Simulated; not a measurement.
# Pt4N8, r2SCAN: a self-consistent calculation at fixed positions

Program: an electronic-structure code (development build), plane waves with its own PAW datasets. The cell is a known structure type with other elements put in, then strained and with its atoms displaced. It was generated, and needn't be a real material.

## Input

Lengths are in Å, energies in eV and positions fractional. Keys for the starting density, mixing and convergence are left out.

```yaml
crystal:
  lattice:
    - [3.65546, -0.089603, -0.066516]
    - [-0.158352, 6.565259, 0.078094]
    - [-1.91134, 0.100902, 4.623671]
  atoms:
    - { symbol: Pt, position: [0.356295, 0.342352, 0.189572] }
    - { symbol: Pt, position: [0.671526, 0.857023, 0.322734] }
    - { symbol: Pt, position: [0.668096, 0.660196, 0.780412] }
    - { symbol: Pt, position: [0.351997, 0.174178, 0.69425] }
    - { symbol: "N", position: [0.225879, 0.036054, 0.030637] }
    - { symbol: "N", position: [0.841283, 0.557536, 0.490273] }
    - { symbol: "N", position: [0.779862, 0.973869, 0.97404] }
    - { symbol: "N", position: [0.190406, 0.436737, 0.542848] }
    - { symbol: "N", position: [0.249106, 0.635053, 0.007579] }
    - { symbol: "N", position: [0.741155, 0.115267, 0.462723] }
    - { symbol: "N", position: [0.752202, 0.35741, 0.98219] }
    - { symbol: "N", position: [0.285722, 0.865787, 0.544254] }
kpoints:
  mp_grid: { grid: [5, 3, 4], shift: [0.5, 0.0, 0.5] }
magnetization:
  spin_polarized: false
scf:
  occupations: { method: cold, width: 0.1553 }
  lower_state_search: "off"
hamiltonian:
  pseudopotentials: { kind: paw }
  xc: r2scan
basis:
  ecutwfc: 500
```

## Result

- Free energy: -53203.6302 eV per cell, -4433.6359 eV per atom (its zero depends on the PAW datasets)
- Energy extrapolated to zero smearing: -53203.6328 eV per cell
- Valence electrons: 112
- k-points at the start of the run: 30
- Spin: not polarised

Electrons near each atom are the smooth valence density's integral over a sphere (radii in Å: Pt 1.40, N 1.02). The spheres may overlap, only waves up to 11 Å⁻¹ are summed, and the values aren't ionic charges.

| Atom | Electrons |
|---|---|
| Pt 1 | 17.47 |
| Pt 2 | 17.86 |
| Pt 3 | 17.68 |
| Pt 4 | 17.83 |
| N 5 | 4.95 |
| N 6 | 5.11 |
| N 7 | 4.93 |
| N 8 | 5.18 |
| N 9 | 4.86 |
| N 10 | 5.06 |
| N 11 | 4.95 |
| N 12 | 4.94 |

Long-wave Fourier components of the smooth valence density, as the integral over the cell of the density times exp(-iG·r), in electrons:

| h k l | d, Å | Re | Im |
|---|---|---|---|
| 0 1 0 | 6.558 | 1.02 | -1.75 |
| 0 0 1 | 4.587 | -2.87 | 2.49 |
| 0 1 1 | 3.800 | -7.00 | -5.69 |
| 0 1 -1 | 3.719 | -3.73 | -0.22 |
| 1 0 -1 | 3.434 | -0.42 | -2.37 |
| 1 0 0 | 3.351 | -22.3 | 1.65 |
| 0 2 0 | 3.279 | -8.58 | 1.74 |
| 1 -1 -1 | 3.112 | -11.8 | -2.91 |
| 1 -1 0 | 3.028 | 21.9 | -0.25 |
| 1 1 -1 | 2.977 | -6.74 | 2.84 |
| 1 1 0 | 2.942 | -25.2 | 4.76 |
| 0 2 1 | 2.697 | 30.2 | -3.93 |
| 0 2 -1 | 2.639 | -28.1 | 3.37 |
| 1 -2 -1 | 2.438 | -10.4 | -0.16 |

This state isn't known to be the ground state.
